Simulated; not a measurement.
# PDyS4Zn, r2SCAN: a self-consistent calculation at fixed positions

Program: an electronic-structure code (development build), plane waves with its own PAW datasets. The cell is a known structure type with other elements put in, at an estimated volume. It was generated, and needn't be a real material.

## Input

Lengths are in Å, energies in eV and positions fractional. Keys for the starting density, mixing and convergence are left out.

```yaml
crystal:
  lattice:
    - [0.0, 5.993262, 0.0]
    - [5.993262, 0.0, 0.0]
    - [2.996631, 2.996631, -4.655275]
  atoms:
    - { symbol: P, position: [0.75, 0.25, 0.5] }
    - { symbol: Dy, position: [0.5, 0.5, 0.0] }
    - { symbol: S, position: [0.412, 0.9223, 0.7304] }
    - { symbol: S, position: [0.0777, 0.1424, 0.2696] }
    - { symbol: S, position: [0.8576, 0.3473, 0.7304] }
    - { symbol: S, position: [0.6527, 0.588, 0.2696] }
    - { symbol: Zn, position: [0.0, 0.0, 0.0] }
kpoints:
  mp_grid: { grid: [4, 4, 4], shift: [0.0, 0.0, 0.5] }
magnetization:
  spin_polarized: false
scf:
  occupations: { method: fermi_dirac }
  lower_state_search: standard
hamiltonian:
  pseudopotentials: { kind: paw }
  xc: r2scan
basis:
  ecutwfc: 500
```

## Result

- Free energy: -18326.3637 eV per cell, -2618.0520 eV per atom (its zero depends on the PAW datasets)
- Energy extrapolated to zero smearing: -18326.1868 eV per cell
- Valence electrons: 61
- k-points at the start of the run: 32 (the crystal's symmetry wasn't imposed)
- Spin: not polarised

Electrons near each atom are the smooth valence density's integral over a sphere (radii in Å: P 1.39, Dy 1.40, S 1.32, Zn 1.40). The spheres may overlap, only waves up to 11 Å⁻¹ are summed, and the values aren't ionic charges.

| Atom | Electrons |
|---|---|
| P 1 | 5.13 |
| Dy 2 | 18.13 |
| S 3 | 5.52 |
| S 4 | 5.52 |
| S 5 | 5.52 |
| S 6 | 5.52 |
| Zn 7 | 11.13 |

Long-wave Fourier components of the smooth valence density, as its integral over the cell times exp(-iG·r), in electrons:

| h k l | d, Å | Re | Im |
|---|---|---|---|
| 0 1 0 | 5.040 | -5.81 | -5.98 |
| 0 1 1 | 5.040 | -5.80 | 5.97 |
| 1 0 0 | 5.040 | -5.80 | 5.97 |
| 1 0 1 | 5.040 | -5.81 | -5.97 |
| 0 0 1 | 4.655 | 20.8 | 0.00 |
| 1 1 1 | 4.238 | 21.6 | 0.00 |
| 1 -1 0 | 4.238 | 21.6 | 0.00 |
| 1 1 0 | 3.134 | 23.5 | -10.9 |
| 1 1 2 | 3.134 | 23.5 | 10.9 |
| 1 -1 1 | 3.134 | 23.5 | -10.9 |
| 1 -1 -1 | 3.134 | 23.5 | 10.9 |
| 0 2 1 | 2.997 | 13.1 | 0.01 |
| 2 0 1 | 2.997 | 13.1 | 0.00 |
| 0 1 2 | 2.756 | -4.23 | -0.18 |

This state isn't known to be the ground state.
